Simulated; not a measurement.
# S, a composed functional: a self-consistent calculation at fixed positions

Program: an electronic-structure code (development build), plane waves with its own PAW datasets. The system is an isolated atom, molecule or cluster in a periodic box.

## Input

Lengths are in Å, energies in eV and positions fractional. Keys for the starting density, mixing and convergence are left out.

```yaml
crystal:
  lattice:
    - [11.257298, 0.0, 0.0]
    - [0.0, 11.101115, 0.0]
    - [0.0, 0.0, 10.799738]
  atoms:
    - { symbol: S, position: [0.5, 0.5, 0.5], spin: 2.0 }
kpoints:
  mp_grid: { grid: [1, 1, 1], shift: [0.0, 0.0, 0.0] }
magnetization:
  spin_polarized: true
scf:
  occupations: { method: gaussian, width: 0.0109 }
hamiltonian:
  pseudopotentials: { kind: paw }
  xc:
    exchange: { pbe: { weight: 1.0, kappa: 1.278, mu: 0.1761 } }
    correlation: lyp
basis:
  ecutwfc: 420
```

## Result

- Free energy: -893.5458 eV per cell, -893.5458 eV per atom (its zero depends on the PAW datasets)
- Energy extrapolated to zero smearing: -893.5458 eV per cell
- Valence electrons: 6
- k-points at the start of the run: 1
- Spin: collinear
- Total spin moment of the cell: about 2.0 μB

Electrons near each atom are the smooth valence density's integral over a sphere (radii in Å: S 1.32). The spheres may overlap, only waves up to 11 Å⁻¹ are summed, and the values aren't ionic charges. The spin moments are the program's own, from other spheres that don't overlap.

| Atom | Electrons | Spin moment, μB |
|---|---|---|
| S 1 | 4.69 | 2.00 |

Long-wave Fourier components of the smooth valence density, as its integral over the cell times exp(-iG·r), in electrons:

| h k l | d, Å | Re | Im |
|---|---|---|---|
| 1 0 0 | 11.257 | -5.64 | 0.00 |
| 0 1 0 | 11.101 | -5.55 | 0.00 |
| 0 0 1 | 10.800 | -5.61 | 0.00 |
| 1 1 0 | 7.904 | 5.22 | 0.00 |
| 1 -1 0 | 7.904 | 5.22 | 0.00 |
| 1 0 1 | 7.793 | 5.28 | 0.00 |
| 1 0 -1 | 7.793 | 5.28 | 0.00 |
| 0 1 1 | 7.741 | 5.19 | 0.00 |
| 0 1 -1 | 7.741 | 5.19 | 0.00 |
| 1 1 1 | 6.378 | -4.90 | 0.00 |
| 1 1 -1 | 6.378 | -4.90 | 0.00 |
| 1 -1 1 | 6.378 | -4.90 | 0.00 |
| 1 -1 -1 | 6.378 | -4.90 | 0.00 |
| 2 0 0 | 5.629 | 4.71 | 0.00 |

This state isn't known to be the ground state.
